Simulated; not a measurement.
# TaCr2S4, r2SCAN: a self-consistent calculation at fixed positions

Program: an electronic-structure code (development build), plane waves with its own PAW datasets. The cell is a known structure type with other elements put in, at an estimated volume. It was generated, and needn't be a real material.

## Input

Lengths are in Å, energies in eV and positions fractional. Keys for the starting density, mixing and convergence are left out.

```yaml
crystal:
  lattice:
    - [0.0, 3.51695765, 0.0]
    - [6.10840045, 0.0, 0.0]
    - [-2.94923682, 1.75847933, -5.72694445]
  atoms:
    - { symbol: Ta, position: [0.5, 0.5, 0.0] }
    - { symbol: Cr, position: [0.242, 0.7673, 0.516] }
    - { symbol: Cr, position: [0.758, 0.2327, 0.484] }
    - { symbol: S, position: [0.87, 0.478, 0.26] }
    - { symbol: S, position: [0.13, 0.522, 0.74] }
    - { symbol: S, position: [0.381, 0.942, 0.238] }
    - { symbol: S, position: [0.619, 0.058, 0.762] }
kpoints:
  mp_grid: { grid: [5, 4, 3], shift: [0.5, 0.0, 0.0] }
magnetization:
  spin_polarized: false
scf:
  occupations: { method: fermi_dirac }
  lower_state_search: "off"
hamiltonian:
  pseudopotentials: { kind: paw }
  xc: r2scan
basis:
  ecutwfc: 500
```

## Result

- Free energy: -20336.2329 eV per cell, -2905.1761 eV per atom (its zero depends on the PAW datasets)
- Energy extrapolated to zero smearing: -20336.0437 eV per cell
- Valence electrons: 65
- k-points at the start of the run: 31
- Spin: not polarised

Electrons near each atom are the smooth valence density's integral over a sphere (radii in Å: Ta 1.40, Cr 1.40, S 1.32). The spheres may overlap, only waves up to 11 Å⁻¹ are summed, and the values aren't ionic charges.

| Atom | Electrons |
|---|---|
| Ta 1 | 11.34 |
| Cr 2 | 13.25 |
| Cr 3 | 13.25 |
| S 4 | 5.58 |
| S 5 | 5.58 |
| S 6 | 5.45 |
| S 7 | 5.45 |

Long-wave Fourier components of the smooth valence density, as its integral over the cell times exp(-iG·r), in electrons:

| h k l | d, Å | Re | Im |
|---|---|---|---|
| 0 0 1 | 5.727 | -13.8 | 0.00 |
| 0 1 0 | 5.431 | -7.98 | 0.00 |
| 0 1 -1 | 5.349 | -11.1 | 0.00 |
| 1 0 0 | 3.362 | -6.64 | 0.00 |
| 1 0 1 | 3.362 | -6.64 | 0.00 |
| 0 1 1 | 3.264 | -9.05 | 0.00 |
| 0 1 -2 | 3.211 | -8.76 | 0.00 |
| 0 2 -1 | 3.054 | 20.4 | 0.00 |
| 1 1 0 | 3.048 | 20.1 | 0.00 |
| 1 -1 1 | 3.048 | 20.1 | 0.00 |
| 0 0 2 | 2.864 | 14.3 | 0.00 |
| 0 2 0 | 2.715 | -3.93 | 0.00 |
| 1 1 1 | 2.701 | -18.6 | 0.00 |
| 1 -1 0 | 2.701 | -18.6 | 0.00 |

This state isn't known to be the ground state.
